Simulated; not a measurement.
# Cu4Si2Zr3, r2SCAN: a self-consistent calculation at fixed positions

Program: an electronic-structure code (development build), plane waves with its own PAW datasets. The cell is strained, with displaced atoms. It was generated, and needn't be a real material.

## Input

Lengths are in Å, energies in eV and positions fractional. Keys for the starting density, mixing and convergence are left out.

```yaml
crystal:
  lattice:
    - [3.149302, 5.500137, 0.00738]
    - [-3.249082, 5.557744, -0.055647]
    - [0.039367, -0.017406, 3.983897]
  atoms:
    - { symbol: Cu, position: [0.019587, 0.984081, 0.508252] }
    - { symbol: Cu, position: [0.245137, 0.755985, 0.976445] }
    - { symbol: Cu, position: [0.766938, 0.9947, 0.012965] }
    - { symbol: Cu, position: [0.983639, 0.245778, 0.025081] }
    - { symbol: Si, position: [0.340789, 0.348271, 0.984304] }
    - { symbol: Si, position: [0.680751, 0.673245, 0.00836] }
    - { symbol: Zr, position: [0.588108, 0.431877, 0.490887] }
    - { symbol: Zr, position: [0.434015, 0.005759, 0.489994] }
    - { symbol: Zr, position: [0.000425, 0.581352, 0.506262] }
kpoints:
  mp_grid: { grid: [4, 3, 5], shift: [0.5, 0.5, 0.0] }
magnetization:
  spin_polarized: false
scf:
  occupations: { method: fermi_dirac }
  lower_state_search: "off"
hamiltonian:
  pseudopotentials: { kind: paw }
  xc: r2scan
basis:
  ecutwfc: 500
```

## Result

- Free energy: -40392.8533 eV per cell, -4488.0948 eV per atom (its zero depends on the PAW datasets)
- Energy extrapolated to zero smearing: -40392.7954 eV per cell
- Valence electrons: 120
- k-points at the start of the run: 30
- Spin: not polarised

Electrons near each atom are the smooth valence density's integral over a sphere (radii in Å: Cu 1.40, Si 1.40, Zr 1.40). The spheres may overlap, only waves up to 11 Å⁻¹ are summed, and the values aren't ionic charges.

| Atom | Electrons |
|---|---|
| Cu 1 | 18.87 |
| Cu 2 | 18.82 |
| Cu 3 | 18.85 |
| Cu 4 | 18.75 |
| Si 5 | 3.67 |
| Si 6 | 3.77 |
| Zr 7 | 10.01 |
| Zr 8 | 10.03 |
| Zr 9 | 10.10 |

Long-wave Fourier components of the smooth valence density, as its integral over the cell times exp(-iG·r), in electrons:

| h k l | d, Å | Re | Im |
|---|---|---|---|
| 0 1 0 | 5.580 | 25.6 | 2.89 |
| 1 1 0 | 5.528 | 28.0 | -0.08 |
| 1 0 0 | 5.494 | 27.1 | 0.89 |
| 0 0 1 | 3.983 | 12.6 | -1.18 |
| 0 1 -1 | 3.275 | 9.42 | -0.38 |
| 1 1 -1 | 3.245 | 8.37 | -1.74 |
| 1 0 1 | 3.244 | 9.55 | 2.00 |
| 1 1 1 | 3.219 | 5.11 | 3.05 |
| 1 2 0 | 3.218 | -4.71 | 18.9 |
| 0 1 1 | 3.210 | -0.14 | -1.90 |
| 1 0 -1 | 3.206 | 1.46 | 3.46 |
| 1 -1 0 | 3.198 | -4.42 | 14.5 |
| 2 1 0 | 3.169 | 0.51 | -18.1 |
| 0 2 0 | 2.790 | 10.5 | 3.24 |

This state isn't known to be the ground state.
